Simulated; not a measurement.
# Yb2Ba2Ge2, PBE: a self-consistent calculation at fixed positions

Program: an electronic-structure code (development build), plane waves with its own PAW datasets. The cell is a known structure type with other elements put in, then strained and with its atoms displaced. It was generated, and needn't be a real material.

## Input

Lengths are in Å, energies in eV and positions fractional. Keys for the starting density, mixing and convergence are left out.

```yaml
crystal:
  lattice:
    - [4.670665, 0.032202, 0.147993]
    - [-2.307444, 4.022693, -0.046922]
    - [0.295895, 0.062506, 9.385699]
  atoms:
    - { symbol: Yb, position: [0.348113, 0.670707, 0.253831] }
    - { symbol: Yb, position: [0.674477, 0.332749, 0.757975] }
    - { symbol: Ba, position: [0.993682, 0.024639, 0.008914] }
    - { symbol: Ba, position: [0.988662, 0.018467, 0.497365] }
    - { symbol: Ge, position: [0.327113, 0.668163, 0.745639] }
    - { symbol: Ge, position: [0.631559, 0.317295, 0.248114] }
kpoints:
  mp_grid: { grid: [5, 5, 2], shift: [0.5, 0.5, 0.5] }
magnetization:
  spin_polarized: false
scf:
  occupations: { method: fermi_dirac }
  lower_state_search: "off"
hamiltonian:
  pseudopotentials: { kind: paw }
  xc: pbe
basis:
  ecutwfc: 420
```

## Result

- Free energy: -48080.3053 eV per cell, -8013.3842 eV per atom (its zero depends on the PAW datasets)
- Energy extrapolated to zero smearing: -48080.1962 eV per cell
- Valence electrons: 96
- k-points at the start of the run: 25
- Spin: not polarised

Electrons near each atom are the smooth valence density's integral over a sphere (radii in Å: Yb 1.40, Ba 1.40, Ge 1.40). The spheres may overlap, only waves up to 11 Å⁻¹ are summed, and the values aren't ionic charges.

| Atom | Electrons |
|---|---|
| Yb 1 | 22.27 |
| Yb 2 | 22.22 |
| Ba 3 | 7.42 |
| Ba 4 | 7.42 |
| Ge 5 | 13.10 |
| Ge 6 | 13.15 |

Long-wave Fourier components of the smooth valence density, as its integral over the cell times exp(-iG·r), in electrons:

| h k l | d, Å | Re | Im |
|---|---|---|---|
| 0 0 1 | 9.371 | 0.37 | -0.66 |
| 0 0 2 | 4.686 | -51.8 | 1.53 |
| 1 0 0 | 4.062 | -22.0 | 0.29 |
| 0 1 0 | 4.038 | -18.2 | -1.70 |
| 1 -1 0 | 4.016 | -18.8 | 2.23 |
| 1 0 1 | 3.813 | -13.7 | 5.68 |
| 1 -1 1 | 3.757 | 12.4 | -5.41 |
| 0 1 1 | 3.726 | 12.2 | -3.31 |
| 0 1 -1 | 3.692 | -12.6 | -0.16 |
| 1 0 -1 | 3.646 | 13.3 | -2.84 |
| 1 -1 -1 | 3.629 | -12.7 | 2.35 |
| 1 0 2 | 3.167 | 35.2 | -0.41 |
| 1 -1 2 | 3.124 | 33.9 | -0.05 |
| 0 0 3 | 3.124 | -0.89 | -0.60 |

This state isn't known to be the ground state.
